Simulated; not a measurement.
# InBi, a composed functional: a self-consistent calculation at fixed positions

Program: an electronic-structure code (development build), plane waves with its own PAW datasets. The cell is a known structure type with other elements put in, at an estimated volume, with no exact symmetry. It was generated, and needn't be a real material.

## Input

Lengths are in Å, energies in eV and positions fractional. Keys for the starting density, mixing and convergence are left out.

```yaml
crystal:
  lattice:
    - [0.03228756, 3.35113797, 3.350287]
    - [3.37537247, 0.03343672, 3.34913882]
    - [3.36381445, 3.33843178, 0.04499474]
  atoms:
    - { symbol: In, position: [0.249857, 0.279885, 0.237184] }
    - { symbol: Bi, position: [0.997989, 0.978704, 0.004865] }
kpoints:
  mp_grid: { grid: [5, 5, 5], shift: [0.0, 0.0, 0.0] }
magnetization:
  spin_polarized: false
scf:
  occupations: { method: tetrahedron }
  lower_state_search: "off"
hamiltonian:
  pseudopotentials: { kind: paw }
  xc: { exchange: b88, correlation: none }
basis:
  ecutwfc: 420
```

## Result

- Free energy: -17847.2323 eV per cell, -8923.6162 eV per atom (its zero depends on the PAW datasets)
- Valence electrons: 28
- k-points at the start of the run: 63
- Spin: not polarised

Electrons near each atom are the smooth valence density's integral over a sphere (radii in Å: In 1.40, Bi 1.40). The spheres may overlap, only waves up to 11 Å⁻¹ are summed, and the values aren't ionic charges.

| Atom | Electrons |
|---|---|
| In 1 | 11.50 |
| Bi 2 | 12.99 |

Long-wave Fourier components of the smooth valence density, as its integral over the cell times exp(-iG·r), in electrons:

| h k l | d, Å | Re | Im |
|---|---|---|---|
| 1 1 1 | 3.895 | 10.9 | 10.2 |
| 1 0 0 | 3.845 | 9.94 | -8.94 |
| 0 1 0 | 3.843 | 8.19 | -7.59 |
| 0 0 1 | 3.825 | 10.6 | -9.31 |
| 0 1 1 | 3.353 | 0.59 | 1.79 |
| 1 0 1 | 3.328 | 0.60 | -0.82 |
| 1 1 0 | 3.327 | 0.62 | 2.80 |
| 1 2 1 | 2.377 | 11.3 | -0.32 |
| 1 1 2 | 2.369 | 11.7 | 0.33 |
| 2 1 1 | 2.369 | 11.6 | 0.10 |
| 1 -1 0 | 2.355 | 11.4 | 0.42 |
| 1 0 -1 | 2.346 | 11.5 | -0.23 |
| 0 1 -1 | 2.337 | 11.2 | -0.63 |
| 1 2 2 | 2.033 | 3.27 | -3.73 |

This state isn't known to be the ground state.
